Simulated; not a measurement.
# SrGeO3, HSE06: a self-consistent calculation at fixed positions

Program: an electronic-structure code (development build), plane waves with its own PAW datasets. The cell is strained, with displaced atoms. It was generated, and needn't be a real material.

## Input

Lengths are in Å, energies in eV and positions fractional. Keys for the starting density, mixing and convergence are left out.

```yaml
crystal:
  lattice:
    - [3.787145, -0.00187, 0.008446]
    - [-0.00187, 3.792571, 0.00226]
    - [0.008446, 0.00226, 3.765215]
  atoms:
    - { symbol: Sr, position: [0.027802, 0.055872, 0.959819] }
    - { symbol: Ge, position: [0.472097, 0.468639, 0.544926] }
    - { symbol: O, position: [0.016895, 0.49793, 0.472724] }
    - { symbol: O, position: [0.597455, 0.017978, 0.484419] }
    - { symbol: O, position: [0.465509, 0.544367, 0.069737] }
kpoints:
  mp_grid: { grid: [3, 3, 3], shift: [0, 0, 0] }
magnetization:
  spin_polarized: false
scf:
  occupations: { method: fermi_dirac }
hamiltonian:
  pseudopotentials: { kind: paw }
  xc: hse06
basis:
  ecutwfc: 420
```

## Result

The hybrid ran on the mesh above. Its free energy and density were then corrected to a 5×5×5 mesh, by adding the change that a PBE run showed between the two meshes.

- Free energy: -9545.9338 eV per cell, -1909.1868 eV per atom (its zero depends on the PAW datasets)
- Valence electrons: 42
- k-points at the start of the run: 14
- Spin: not polarised

Electrons near each atom are the smooth valence density's integral over a sphere (radii in Å: Sr 1.40, Ge 1.40, O 0.95). The spheres may overlap, only waves up to 11 Å⁻¹ are summed, and the values aren't ionic charges.

| Atom | Electrons |
|---|---|
| Sr 1 | 8.21 |
| Ge 2 | 14.62 |
| O 3 | 5.86 |
| O 4 | 5.81 |
| O 5 | 5.83 |

Long-wave Fourier components of the smooth valence density, as its integral over the cell times exp(-iG·r), in electrons:

| h k l | d, Å | Re | Im |
|---|---|---|---|
| 0 1 0 | 3.793 | -9.73 | -3.38 |
| 1 0 0 | 3.787 | -8.64 | -1.60 |
| 0 0 1 | 3.765 | -9.88 | 0.88 |
| 1 -1 0 | 2.681 | 8.64 | 5.05 |
| 1 1 0 | 2.679 | 8.59 | 4.21 |
| 1 0 1 | 2.676 | 8.14 | -2.04 |
| 0 1 1 | 2.674 | 9.57 | 2.48 |
| 0 1 -1 | 2.670 | 7.03 | 1.43 |
| 1 0 -1 | 2.664 | 7.38 | -1.84 |
| 1 1 1 | 2.187 | 4.16 | -4.93 |
| 1 -1 1 | 2.186 | 5.16 | 2.56 |
| 1 -1 -1 | 2.182 | 3.47 | -2.40 |
| 1 1 -1 | 2.178 | 4.63 | -8.94 |
| 0 2 0 | 1.896 | 16.0 | -0.59 |

This state isn't known to be the ground state.
